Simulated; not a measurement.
# Cr2F6, a composed functional: a self-consistent calculation at fixed positions

Program: an electronic-structure code (development build), plane waves with its own PAW datasets. The cell is strained, with displaced atoms. It was generated, and needn't be a real material.

## Input

Lengths are in Å, energies in eV and positions fractional. Keys for the starting density, mixing and convergence are left out.

```yaml
crystal:
  lattice:
    - [4.485351, -0.003691, -0.032518]
    - [-2.274524, 1.335424, 4.2015]
    - [-2.239479, -4.009809, 0.019586]
  atoms:
    - { symbol: Cr, position: [0.978834, 0.991637, 0.982273] }
    - { symbol: Cr, position: [0.026407, 0.495679, 0.518567] }
    - { symbol: F, position: [0.162406, 0.758616, 0.230464] }
    - { symbol: F, position: [0.834711, 0.771071, 0.570512] }
    - { symbol: F, position: [0.525674, 0.780505, 0.918389] }
    - { symbol: F, position: [0.837516, 0.253072, 0.763271] }
    - { symbol: F, position: [0.18371, 0.256338, 0.419385] }
    - { symbol: F, position: [0.483196, 0.263966, 0.11675] }
kpoints:
  mp_grid: { grid: [5, 4, 5], shift: [0.0, 0.5, 0.5] }
magnetization:
  spin_polarized: false
scf:
  occupations: { method: fermi_dirac }
  lower_state_search: "off"
hamiltonian:
  pseudopotentials: { kind: paw }
  xc: { exchange: { slater: 0.46, b88: 0.54 }, correlation: vwn5 }
basis:
  ecutwfc: 420
```

## Result

- Free energy: -11584.8440 eV per cell, -1448.1055 eV per atom (its zero depends on the PAW datasets)
- Energy extrapolated to zero smearing: -11584.6717 eV per cell
- Valence electrons: 70
- k-points at the start of the run: 50
- Spin: not polarised

Electrons near each atom are the smooth valence density's integral over a sphere (radii in Å: Cr 1.40, F 0.96). The spheres may overlap, only waves up to 11 Å⁻¹ are summed, and the values aren't ionic charges.

| Atom | Electrons |
|---|---|
| Cr 1 | 16.12 |
| Cr 2 | 14.72 |
| F 3 | 6.78 |
| F 4 | 6.77 |
| F 5 | 6.89 |
| F 6 | 6.81 |
| F 7 | 6.80 |
| F 8 | 6.82 |

Long-wave Fourier components of the smooth valence density, as its integral over the cell times exp(-iG·r), in electrons:

| h k l | d, Å | Re | Im |
|---|---|---|---|
| 0 1 0 | 4.186 | 1.39 | 0.12 |
| 0 0 1 | 3.823 | 0.20 | 0.97 |
| 1 -1 0 | 3.753 | 1.91 | 2.84 |
| 1 0 -1 | 3.721 | 2.14 | -0.22 |
| 0 1 -1 | 3.378 | 20.2 | 0.68 |
| 1 -1 -1 | 3.341 | 20.6 | 0.66 |
| 1 0 0 | 3.306 | 19.3 | -0.32 |
| 0 1 1 | 2.474 | 15.8 | 1.99 |
| 1 -2 0 | 2.464 | 16.4 | 0.03 |
| 1 1 -1 | 2.433 | 14.5 | -0.61 |
| 1 -1 1 | 2.299 | -1.24 | -1.55 |
| 1 0 -2 | 2.295 | 6.31 | 0.14 |
| 2 -1 -1 | 2.243 | -0.23 | -2.17 |
| 0 2 -1 | 2.127 | 0.36 | -1.69 |

This state isn't known to be the ground state.
